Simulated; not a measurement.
# Sn2Zr6, HSE06: a self-consistent calculation at fixed positions

Program: an electronic-structure code (development build), plane waves with its own PAW datasets. The cell is strained, with displaced atoms. It was generated, and needn't be a real material.

## Input

Lengths are in Å, energies in eV and positions fractional. Keys for the starting density, mixing and convergence are left out.

```yaml
crystal:
  lattice:
    - [5.51264, 0.132976, -0.048699]
    - [0.132976, 5.682822, -0.127909]
    - [-0.048699, -0.127909, 5.421054]
  atoms:
    - { symbol: Sn, position: [0.001836, 0.00385, 0.996059] }
    - { symbol: Sn, position: [0.49496, 0.483565, 0.518967] }
    - { symbol: Zr, position: [0.250207, 0.997963, 0.507375] }
    - { symbol: Zr, position: [0.487598, 0.73818, 0.980079] }
    - { symbol: Zr, position: [0.739842, 0.007634, 0.502636] }
    - { symbol: Zr, position: [0.500614, 0.256882, 0.004375] }
    - { symbol: Zr, position: [0.011874, 0.504428, 0.746399] }
    - { symbol: Zr, position: [0.973636, 0.481904, 0.23748] }
kpoints:
  mp_grid: { grid: [2, 2, 3], shift: [0, 0, 0] }
magnetization:
  spin_polarized: false
scf:
  occupations: { method: fermi_dirac }
hamiltonian:
  pseudopotentials: { kind: paw }
  xc: hse06
basis:
  ecutwfc: 420
```

## Result

The hybrid ran on the mesh above. Its free energy and density were then corrected to a 3×3×4 mesh, by adding the change that a PBE run showed between the two meshes.

- Free energy: -37175.3998 eV per cell, -4646.9250 eV per atom (its zero depends on the PAW datasets)
- Valence electrons: 100
- k-points at the start of the run: 8
- Spin: not polarised

Electrons near each atom are the smooth valence density's integral over a sphere (radii in Å: Sn 1.40, Zr 1.40). The spheres may overlap, only waves up to 11 Å⁻¹ are summed, and the values aren't ionic charges.

| Atom | Electrons |
|---|---|
| Sn 1 | 12.51 |
| Sn 2 | 12.56 |
| Zr 3 | 10.15 |
| Zr 4 | 10.13 |
| Zr 5 | 10.15 |
| Zr 6 | 10.15 |
| Zr 7 | 10.21 |
| Zr 8 | 10.17 |

Long-wave Fourier components of the smooth valence density, as its integral over the cell times exp(-iG·r), in electrons:

| h k l | d, Å | Re | Im |
|---|---|---|---|
| 0 1 0 | 5.673 | -1.02 | -2.72 |
| 1 0 0 | 5.508 | -0.74 | -0.37 |
| 0 0 1 | 5.416 | 0.56 | 3.25 |
| 1 1 0 | 4.048 | 6.25 | -0.28 |
| 0 1 -1 | 4.010 | 5.18 | 1.52 |
| 1 0 -1 | 3.893 | 3.18 | 1.34 |
| 1 -1 0 | 3.862 | 3.71 | -0.68 |
| 0 1 1 | 3.832 | 0.88 | 0.30 |
| 1 0 1 | 3.831 | 7.57 | -1.82 |
| 1 1 -1 | 3.314 | 2.58 | -2.68 |
| 1 1 1 | 3.175 | -0.32 | -0.40 |
| 1 -1 1 | 3.174 | -0.59 | 1.86 |
| 1 -1 -1 | 3.116 | 2.03 | -0.51 |
| 0 2 0 | 2.837 | 26.6 | 1.42 |

This state isn't known to be the ground state.
